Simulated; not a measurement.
# Ba3In2Cl2O5, LDA: a self-consistent calculation at fixed positions

Program: an electronic-structure code (development build), plane waves with its own PAW datasets. The cell matches entry 2002522 of the Crystallography Open Database, at 1.044 times its volume per atom.

## Input

Lengths are in Å, energies in eV and positions fractional. Keys for the starting density, mixing and convergence are left out.

```yaml
crystal:
  lattice:
    - [0.0, 4.297799, 0.0]
    - [4.297799, 0.0, 0.0]
    - [2.148899, 2.148899, -12.646643]
  atoms:
    - { symbol: Ba, position: [0.5, 0.5, 0.0] }
    - { symbol: Ba, position: [0.3386, 0.3386, 0.3228] }
    - { symbol: Ba, position: [0.6614, 0.6614, 0.6772] }
    - { symbol: In, position: [0.0822, 0.0822, 0.8356] }
    - { symbol: In, position: [0.9178, 0.9178, 0.1644] }
    - { symbol: Cl, position: [0.2053, 0.2053, 0.5894] }
    - { symbol: Cl, position: [0.7947, 0.7947, 0.4106] }
    - { symbol: O, position: [0.594, 0.094, 0.812] }
    - { symbol: O, position: [0.094, 0.594, 0.812] }
    - { symbol: O, position: [0.406, 0.906, 0.188] }
    - { symbol: O, position: [0.906, 0.406, 0.188] }
    - { symbol: O, position: [0.0, 0.0, 0.0] }
kpoints:
  mp_grid: { grid: [4, 4, 2], shift: [0.5, 0.5, 0.5] }
magnetization:
  spin_polarized: false
scf:
  occupations: { method: methfessel_paxton, width: 0.018 }
  lower_state_search: "off"
hamiltonian:
  pseudopotentials: { kind: paw }
  xc: lda
basis:
  ecutwfc: 420
```

## Result

- Free energy: -33132.2720 eV per cell, -2761.0227 eV per atom (its zero depends on the PAW datasets)
- Energy extrapolated to zero smearing: -33132.2720 eV per cell
- Valence electrons: 100
- k-points at the start of the run: 10
- Spin: not polarised

Electrons near each atom are the smooth valence density's integral over a sphere (radii in Å: Ba 1.40, In 1.40, Cl 1.28, O 0.95). The spheres may overlap, only waves up to 11 Å⁻¹ are summed, and the values aren't ionic charges.

| Atom | Electrons |
|---|---|
| Ba 1 | 7.29 |
| Ba 2 | 7.37 |
| Ba 3 | 7.37 |
| In 4 | 11.66 |
| In 5 | 11.66 |
| Cl 6 | 6.19 |
| Cl 7 | 6.19 |
| O 8 | 5.59 |
| O 9 | 5.59 |
| O 10 | 5.59 |
| O 11 | 5.59 |
| O 12 | 5.63 |

Long-wave Fourier components of the smooth valence density, as its integral over the cell times exp(-iG·r), in electrons:

| h k l | d, Å | Re | Im |
|---|---|---|---|
| 0 0 1 | 12.647 | 17.4 | 0.00 |
| 0 0 2 | 6.323 | -17.7 | 0.00 |
| 0 1 0 | 4.237 | 13.1 | 0.00 |
| 0 1 1 | 4.237 | 13.1 | 0.00 |
| 1 0 0 | 4.237 | 13.1 | 0.00 |
| 1 0 1 | 4.237 | 13.1 | 0.00 |
| 0 0 3 | 4.215 | -15.7 | 0.00 |
| 0 1 2 | 3.829 | 3.60 | 0.00 |
| 0 1 -1 | 3.829 | 3.60 | 0.00 |
| 1 0 2 | 3.829 | 3.60 | 0.00 |
| 1 0 -1 | 3.829 | 3.60 | 0.00 |
| 0 1 3 | 3.275 | -7.74 | 0.00 |
| 1 0 3 | 3.275 | -7.74 | 0.00 |
| 0 1 -2 | 3.275 | -7.74 | 0.00 |

This state isn't known to be the ground state.
